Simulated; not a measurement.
# Co6Hf8, PBEsol: a self-consistent calculation at fixed positions

Program: an electronic-structure code (development build), plane waves with its own PAW datasets. The cell is a known structure type with other elements put in, at an estimated volume. It was generated, and needn't be a real material.

## Input

Lengths are in Å, energies in eV and positions fractional. Keys for the starting density, mixing and convergence are left out.

```yaml
crystal:
  lattice:
    - [0.0, 4.97451088, 4.97451088]
    - [4.97451088, 0.0, 4.97451088]
    - [4.97451088, 4.97451088, 0.0]
  atoms:
    - { symbol: Co, position: [0.125, 0.125, 0.125] }
    - { symbol: Co, position: [0.875, 0.875, 0.875] }
    - { symbol: Co, position: [0.5, 0.5, 0.5] }
    - { symbol: Co, position: [0.0, 0.5, 0.5] }
    - { symbol: Co, position: [0.5, 0.5, 0.0] }
    - { symbol: Co, position: [0.5, 0.0, 0.5] }
    - { symbol: Hf, position: [0.2621, 0.2621, 0.2621] }
    - { symbol: Hf, position: [0.2863, 0.7379, 0.7379] }
    - { symbol: Hf, position: [0.2621, 0.2621, 0.7137] }
    - { symbol: Hf, position: [0.7379, 0.2863, 0.7379] }
    - { symbol: Hf, position: [0.7137, 0.2621, 0.2621] }
    - { symbol: Hf, position: [0.7379, 0.7379, 0.7379] }
    - { symbol: Hf, position: [0.2621, 0.7137, 0.2621] }
    - { symbol: Hf, position: [0.7379, 0.7379, 0.2863] }
kpoints:
  mp_grid: { grid: [3, 3, 3], shift: [0.0, 0.0, 0.0] }
magnetization:
  spin_polarized: false
scf:
  occupations: { method: fermi_dirac }
  lower_state_search: "off"
hamiltonian:
  pseudopotentials: { kind: paw }
  xc: pbesol
basis:
  ecutwfc: 420
```

## Result

- Free energy: -155336.6323 eV per cell, -11095.4737 eV per atom (its zero depends on the PAW datasets)
- Energy extrapolated to zero smearing: -155336.4106 eV per cell
- Valence electrons: 310
- k-points at the start of the run: 4
- Spin: not polarised

Electrons near each atom are the smooth valence density's integral over a sphere (radii in Å: Co 1.39, Hf 1.40). The spheres may overlap, only waves up to 11 Å⁻¹ are summed, and the values aren't ionic charges.

| Atom | Electrons |
|---|---|
| Co 1 | 17.27 |
| Co 2 | 17.27 |
| Co 3 | 17.81 |
| Co 4 | 17.81 |
| Co 5 | 17.81 |
| Co 6 | 17.81 |
| Hf 7 | 24.34 |
| Hf 8 | 24.34 |
| Hf 9 | 24.34 |
| Hf 10 | 24.34 |
| Hf 11 | 24.34 |
| Hf 12 | 24.34 |
| Hf 13 | 24.34 |
| Hf 14 | 24.34 |

Long-wave Fourier components of the smooth valence density, as its integral over the cell times exp(-iG·r), in electrons:

| h k l | d, Å | Re | Im |
|---|---|---|---|
| 0 0 1 | 5.744 | -29.9 | 0.00 |
| 0 1 0 | 5.744 | -29.9 | 0.00 |
| 1 0 0 | 5.744 | -29.9 | 0.00 |
| 1 1 1 | 5.744 | 29.9 | 0.00 |
| 0 1 -1 | 3.518 | 30.9 | 0.00 |
| 1 0 -1 | 3.518 | 30.9 | 0.00 |
| 1 1 2 | 3.518 | -30.9 | 0.00 |
| 1 2 1 | 3.518 | -30.9 | 0.00 |
| 1 -1 0 | 3.518 | 30.9 | 0.00 |
| 2 1 1 | 3.518 | -30.9 | 0.00 |
| 0 1 2 | 3.000 | -37.8 | 0.00 |
| 0 2 1 | 3.000 | -37.8 | 0.00 |
| 1 0 2 | 3.000 | -37.8 | 0.00 |
| 1 1 -1 | 3.000 | 37.8 | 0.00 |

This state isn't known to be the ground state.
